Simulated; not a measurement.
# NdO2Au, r2SCAN: a self-consistent calculation at fixed positions

Program: an electronic-structure code (development build), plane waves with its own PAW datasets. The cell is a known structure type with other elements put in, at an estimated volume. It was generated, and needn't be a real material.

## Input

Lengths are in Å, energies in eV and positions fractional. Keys for the starting density, mixing and convergence are left out.

```yaml
crystal:
  lattice:
    - [4.087813, 0.0, 0.0]
    - [0.0, 4.087813, 0.0]
    - [0.0, 0.0, 3.42076]
  atoms:
    - { symbol: Nd, position: [0.5, 0.5, 0.5] }
    - { symbol: O, position: [0.5, 0.0, 0.0] }
    - { symbol: O, position: [0.0, 0.5, 0.0] }
    - { symbol: Au, position: [0.0, 0.0, 0.0] }
kpoints:
  mp_grid: { grid: [5, 5, 5], shift: [0.0, 0.0, 0.5] }
magnetization:
  spin_polarized: false
scf:
  occupations: { method: fermi_dirac }
  lower_state_search: standard
hamiltonian:
  pseudopotentials: { kind: paw }
  xc: r2scan
basis:
  ecutwfc: 500
```

## Result

- Free energy: -21644.0865 eV per cell, -5411.0216 eV per atom (its zero depends on the PAW datasets)
- Energy extrapolated to zero smearing: -21643.9002 eV per cell
- Valence electrons: 45
- k-points at the start of the run: 63 (the crystal's symmetry wasn't imposed)
- Spin: not polarised

Electrons near each atom are the smooth valence density's integral over a sphere (radii in Å: Nd 1.40, O 0.95, Au 1.40). The spheres may overlap, only waves up to 11 Å⁻¹ are summed, and the values aren't ionic charges.

| Atom | Electrons |
|---|---|
| Nd 1 | 11.49 |
| O 2 | 5.74 |
| O 3 | 5.74 |
| Au 4 | 18.33 |

Long-wave Fourier components of the smooth valence density, as its integral over the cell times exp(-iG·r), in electrons:

| h k l | d, Å | Re | Im |
|---|---|---|---|
| 0 1 0 | 4.088 | 5.52 | 0.00 |
| 1 0 0 | 4.088 | 5.52 | 0.00 |
| 0 0 1 | 3.421 | 14.9 | 0.00 |
| 1 1 0 | 2.890 | 8.92 | 0.00 |
| 1 -1 0 | 2.890 | 8.91 | 0.00 |
| 0 1 1 | 2.623 | 15.7 | 0.00 |
| 0 1 -1 | 2.623 | 15.7 | 0.00 |
| 1 0 1 | 2.623 | 15.7 | 0.00 |
| 1 0 -1 | 2.623 | 15.7 | 0.00 |
| 1 1 1 | 2.208 | -2.61 | 0.00 |
| 1 1 -1 | 2.208 | -2.62 | 0.00 |
| 1 -1 1 | 2.208 | -2.62 | 0.00 |
| 1 -1 -1 | 2.208 | -2.62 | 0.00 |
| 0 2 0 | 2.044 | 17.1 | 0.00 |

This state isn't known to be the ground state.
